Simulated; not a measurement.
# AlF2, a composed functional: a self-consistent calculation at fixed positions

Program: an electronic-structure code (development build), plane waves with its own PAW datasets. The system is an isolated atom, molecule or cluster in a periodic box.

## Input

Lengths are in Å, energies in eV and positions fractional. Keys for the starting density, mixing and convergence are left out.

```yaml
crystal:
  lattice:
    - [11.875459, 0.0, 0.0]
    - [0.0, 11.875459, 0.0]
    - [0.0, 0.0, 11.875459]
  atoms:
    - { symbol: Al, position: [0.5, 0.5, 0.5] }
    - { symbol: F, position: [0.614370276, 0.5, 0.579342151] }
    - { symbol: F, position: [0.385629724, 0.5, 0.579342151] }
kpoints:
  mp_grid: { grid: [1, 1, 1], shift: [0.0, 0.0, 0.0] }
magnetization:
  spin_polarized: false
scf:
  occupations: { method: fermi_dirac }
  lower_state_search: "off"
hamiltonian:
  pseudopotentials: { kind: paw }
  xc:
    exchange: { pbe: { weight: 1.0, kappa: 1.167, mu: 0.115 } }
    correlation: pbesol
total_charge: 1
basis:
  ecutwfc: 420
```

## Result

- Free energy: -2116.2769 eV per cell, -705.4256 eV per atom (its zero depends on the PAW datasets)
- Energy extrapolated to zero smearing: -2116.2769 eV per cell
- Valence electrons: 16
- k-points at the start of the run: 1
- Spin: not polarised

Electrons near each atom are the smooth valence density's integral over a sphere (radii in Å: Al 1.40, F 0.96). The spheres may overlap, only waves up to 11 Å⁻¹ are summed, and the values aren't ionic charges.

| Atom | Electrons |
|---|---|
| Al 1 | 3.35 |
| F 2 | 6.67 |
| F 3 | 6.67 |

Long-wave Fourier components of the smooth valence density, as its integral over the cell times exp(-iG·r), in electrons:

| h k l | d, Å | Re | Im |
|---|---|---|---|
| 0 0 1 | 11.876 | -13.9 | 6.97 |
| 0 1 0 | 11.876 | -15.6 | 0.00 |
| 1 0 0 | 11.876 | -12.1 | 0.00 |
| 0 1 1 | 8.397 | 13.6 | -6.83 |
| 0 1 -1 | 8.397 | 13.6 | 6.83 |
| 1 0 1 | 8.397 | 10.5 | -5.20 |
| 1 0 -1 | 8.397 | 10.5 | 5.20 |
| 1 1 0 | 8.397 | 11.8 | 0.00 |
| 1 -1 0 | 8.397 | 11.8 | 0.00 |
| 1 1 1 | 6.856 | -10.2 | 5.10 |
| 1 1 -1 | 6.856 | -10.2 | -5.10 |
| 1 -1 1 | 6.856 | -10.2 | 5.10 |
| 1 -1 -1 | 6.856 | -10.2 | -5.10 |
| 0 0 2 | 5.938 | 8.49 | -11.6 |

This state isn't known to be the ground state.
